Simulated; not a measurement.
# Ni4H2Re10Ti10, r2SCAN: a self-consistent calculation at fixed positions

Program: an electronic-structure code (development build), plane waves with its own PAW datasets. The cell is a stack of two films. It was generated, and needn't be a real material.

## Input

Lengths are in Å, energies in eV and positions fractional. Keys for the starting density, mixing and convergence are left out.

```yaml
crystal:
  lattice:
    - [2.935078, -0.065159, 0.031339]
    - [0.083992, -3.739117, -0.081908]
    - [0.370445, 0.751116, 33.693576]
  atoms:
    - { symbol: Ni, position: [0.186592, 0.949301, 0.011049] }
    - { symbol: Ni, position: [0.631156, 0.002103, 0.084402] }
    - { symbol: Ni, position: [0.637333, 0.370121, 0.033601] }
    - { symbol: Ni, position: [0.181008, 0.402074, 0.105193] }
    - { symbol: H, position: [0.189972, 0.196838, 0.065724] }
    - { symbol: H, position: [0.68902, 0.168692, 0.131115] }
    - { symbol: Re, position: [0.583747, 0.157992, 0.180154] }
    - { symbol: Re, position: [0.588448, 0.122311, 0.257279] }
    - { symbol: Re, position: [0.661322, 0.133701, 0.346903] }
    - { symbol: Re, position: [0.621706, 0.151215, 0.426851] }
    - { symbol: Re, position: [0.595973, 0.192898, 0.516363] }
    - { symbol: Re, position: [0.580717, 0.14317, 0.590149] }
    - { symbol: Re, position: [0.677754, 0.179262, 0.673674] }
    - { symbol: Re, position: [0.680818, 0.183018, 0.756156] }
    - { symbol: Re, position: [0.612445, 0.173779, 0.84273] }
    - { symbol: Re, position: [0.671843, 0.167311, 0.927405] }
    - { symbol: Ti, position: [0.143798, 0.630873, 0.224452] }
    - { symbol: Ti, position: [0.130117, 0.649983, 0.306821] }
    - { symbol: Ti, position: [0.167151, 0.627486, 0.385147] }
    - { symbol: Ti, position: [0.165919, 0.636469, 0.46903] }
    - { symbol: Ti, position: [0.158729, 0.656204, 0.554649] }
    - { symbol: Ti, position: [0.09727, 0.642352, 0.634461] }
    - { symbol: Ti, position: [0.086221, 0.682925, 0.718389] }
    - { symbol: Ti, position: [0.110987, 0.649232, 0.804065] }
    - { symbol: Ti, position: [0.080355, 0.640566, 0.881249] }
    - { symbol: Ti, position: [0.122542, 0.619181, 0.963856] }
kpoints:
  mp_grid: { grid: [6, 5, 1], shift: [0.0, 0.5, 0.0] }
magnetization:
  spin_polarized: false
scf:
  occupations: { method: fermi_dirac }
  lower_state_search: "off"
hamiltonian:
  pseudopotentials: { kind: paw }
  xc: r2scan
basis:
  ecutwfc: 500
```

## Result

- Free energy: -157259.1318 eV per cell, -6048.4281 eV per atom (its zero depends on the PAW datasets)
- Energy extrapolated to zero smearing: -157258.6824 eV per cell
- Valence electrons: 344
- k-points at the start of the run: 16
- Spin: not polarised

Electrons near each atom are the smooth valence density's integral over a sphere (radii in Å: Ni 1.38, H 0.66, Re 1.40, Ti 1.40). The spheres may overlap, only waves up to 11 Å⁻¹ are summed, and the values aren't ionic charges.

| Atom | Electrons |
|---|---|
| Ni 1 | 18.07 |
| Ni 2 | 18.16 |
| Ni 3 | 17.81 |
| Ni 4 | 17.97 |
| H 5 | 0.77 |
| H 6 | 0.77 |
| Re 7 | 13.64 |
| Re 8 | 13.88 |
| Re 9 | 13.88 |
| Re 10 | 13.79 |
| Re 11 | 13.91 |
| Re 12 | 13.99 |
| Re 13 | 13.81 |
| Re 14 | 13.80 |
| Re 15 | 13.88 |
| Re 16 | 13.79 |
| Ti 17 | 11.39 |
| Ti 18 | 11.19 |
| Ti 19 | 11.34 |
| Ti 20 | 11.14 |
| Ti 21 | 11.56 |
| Ti 22 | 11.30 |
| Ti 23 | 11.31 |
| Ti 24 | 11.22 |
| Ti 25 | 11.30 |
| Ti 26 | 11.63 |

Long-wave Fourier components of the smooth valence density, as its integral over the cell times exp(-iG·r), in electrons:

| h k l | d, Å | Re | Im |
|---|---|---|---|
| 0 0 1 | 33.662 | 18.2 | -3.26 |
| 0 0 2 | 16.831 | 19.6 | -10.1 |
| 0 0 3 | 11.221 | 15.9 | -13.2 |
| 0 0 4 | 8.416 | 4.55 | -22.4 |
| 0 0 5 | 6.732 | 0.58 | -16.5 |
| 0 0 6 | 5.610 | -12.5 | -17.0 |
| 0 0 7 | 4.809 | -6.68 | 7.86 |
| 0 0 8 | 4.208 | 1.99 | 13.1 |
| 0 0 9 | 3.740 | 16.9 | 3.77 |
| 0 1 0 | 3.733 | 7.87 | -34.5 |
| 0 1 -1 | 3.729 | 12.9 | -5.43 |
| 0 1 1 | 3.693 | -3.09 | -15.9 |
| 0 1 -2 | 3.680 | 18.5 | 0.10 |
| 0 1 2 | 3.611 | -14.7 | -9.08 |

This state isn't known to be the ground state.
